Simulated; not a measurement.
# BiKS2, PBE: a self-consistent calculation at fixed positions

Program: an electronic-structure code (development build), plane waves with its own PAW datasets. The cell is strained, with displaced atoms. It was generated, and needn't be a real material.

## Input

Lengths are in Å, energies in eV and positions fractional. Keys for the starting density, mixing and convergence are left out.

```yaml
crystal:
  lattice:
    - [2.129331, 3.560193, 0.139234]
    - [-2.135495, 3.563752, 0.024178]
    - [0.207251, -2.206387, 7.288849]
  atoms:
    - { symbol: Bi, position: [0.926515, 0.04187, 0.976109] }
    - { symbol: K, position: [0.524019, 0.476028, 0.50063] }
    - { symbol: S, position: [0.690603, 0.775131, 0.215822] }
    - { symbol: S, position: [0.289742, 0.23971, 0.792555] }
kpoints:
  mp_grid: { grid: [5, 5, 3], shift: [0.0, 0.5, 0.0] }
magnetization:
  spin_polarized: false
scf:
  occupations: { method: fermi_dirac }
  lower_state_search: "off"
hamiltonian:
  pseudopotentials: { kind: paw }
  xc: pbe
basis:
  ecutwfc: 420
```

## Result

- Free energy: -15741.3587 eV per cell, -3935.3397 eV per atom (its zero depends on the PAW datasets)
- Energy extrapolated to zero smearing: -15741.3587 eV per cell
- Valence electrons: 36
- k-points at the start of the run: 38
- Spin: not polarised

Electrons near each atom are the smooth valence density's integral over a sphere (radii in Å: Bi 1.40, K 1.40, S 1.32). The spheres may overlap, only waves up to 11 Å⁻¹ are summed, and the values aren't ionic charges.

| Atom | Electrons |
|---|---|
| Bi 1 | 12.62 |
| K 2 | 7.86 |
| S 3 | 5.21 |
| S 4 | 5.34 |

Long-wave Fourier components of the smooth valence density, as the integral over the cell of the density times exp(-iG·r), in electrons:

| h k l | d, Å | Re | Im |
|---|---|---|---|
| 0 0 1 | 7.329 | 7.61 | 1.84 |
| 0 0 2 | 3.665 | 8.54 | 3.04 |
| 1 0 0 | 3.642 | 0.36 | 4.83 |
| 0 1 0 | 3.598 | 3.94 | -3.27 |
| 0 1 -1 | 3.498 | 7.62 | -2.61 |
| 1 1 -1 | 3.488 | 3.02 | 0.41 |
| 1 1 0 | 3.433 | 7.94 | 1.65 |
| 1 0 -1 | 3.393 | 7.53 | 1.33 |
| 1 0 1 | 3.144 | 16.9 | 4.00 |
| 0 1 1 | 3.014 | 18.2 | -0.51 |
| 1 1 -2 | 2.927 | 17.4 | -0.41 |
| 0 1 -2 | 2.847 | -1.14 | -4.74 |
| 1 1 1 | 2.831 | 0.12 | 2.55 |
| 1 0 -2 | 2.716 | 1.67 | 1.70 |

This state isn't known to be the ground state.
